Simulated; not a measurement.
# LuLi2F6, PBE: a self-consistent calculation at fixed positions

Program: an electronic-structure code (development build), plane waves with its own PAW datasets. The cell is disordered. It was generated, and needn't be a real material.

## Input

Lengths are in Å, energies in eV and positions fractional. Keys for the starting density, mixing and convergence are left out.

```yaml
crystal:
  lattice:
    - [4.908664, 0.264058, -0.375928]
    - [0.678604, 4.88904, 1.070179]
    - [-0.555388, 0.348789, 4.515272]
  atoms:
    - { symbol: Lu, position: [0.751748, 0.141339, 0.853647] }
    - { symbol: Li, position: [0.552785, 0.615238, 0.100483] }
    - { symbol: Li, position: [0.252094, 0.644047, 0.504789] }
    - { symbol: F, position: [0.981168, 0.044722, 0.432261] }
    - { symbol: F, position: [0.86012, 0.624878, 0.64572] }
    - { symbol: F, position: [0.661279, 0.936491, 0.395885] }
    - { symbol: F, position: [0.287415, 0.979385, 0.713048] }
    - { symbol: F, position: [0.335313, 0.147284, 0.330568] }
    - { symbol: F, position: [0.964867, 0.383035, 0.412654] }
kpoints:
  mp_grid: { grid: [4, 4, 4], shift: [0.5, 0.0, 0.0] }
magnetization:
  spin_polarized: false
scf:
  occupations: { method: fermi_dirac }
  lower_state_search: "off"
hamiltonian:
  pseudopotentials: { kind: paw }
  xc: pbe
basis:
  ecutwfc: 420
```

## Result

- Free energy: -19980.8109 eV per cell, -2220.0901 eV per atom (its zero depends on the PAW datasets)
- Energy extrapolated to zero smearing: -19980.7370 eV per cell
- Valence electrons: 73
- k-points at the start of the run: 32
- Spin: not polarised

Electrons near each atom are the smooth valence density's integral over a sphere (radii in Å: Lu 1.40, Li 1.40, F 0.96). The spheres may overlap, only waves up to 11 Å⁻¹ are summed, and the values aren't ionic charges.

| Atom | Electrons |
|---|---|
| Lu 1 | 22.52 |
| Li 2 | 2.60 |
| Li 3 | 2.74 |
| F 4 | 6.79 |
| F 5 | 6.71 |
| F 6 | 6.73 |
| F 7 | 6.73 |
| F 8 | 6.66 |
| F 9 | 6.73 |

Long-wave Fourier components of the smooth valence density, as its integral over the cell times exp(-iG·r), in electrons:

| h k l | d, Å | Re | Im |
|---|---|---|---|
| 0 1 0 | 4.732 | 22.8 | -16.2 |
| 1 0 0 | 4.704 | 6.64 | 19.8 |
| 0 0 1 | 4.256 | -12.3 | 10.8 |
| 1 1 0 | 3.811 | 2.36 | 1.67 |
| 0 1 1 | 3.805 | 3.81 | -0.55 |
| 1 0 -1 | 3.643 | 3.17 | 7.16 |
| 1 -1 -1 | 3.012 | -7.96 | 18.5 |
| 1 -1 0 | 3.004 | -13.1 | 7.22 |
| 1 1 1 | 2.908 | 9.52 | 19.8 |
| 1 0 1 | 2.824 | -20.0 | 9.70 |
| 1 1 -1 | 2.775 | 18.8 | -4.03 |
| 0 1 -1 | 2.767 | -1.24 | -11.2 |
| 0 2 1 | 2.410 | 4.44 | -9.09 |
| 0 2 0 | 2.366 | 7.80 | -19.9 |

This state isn't known to be the ground state.
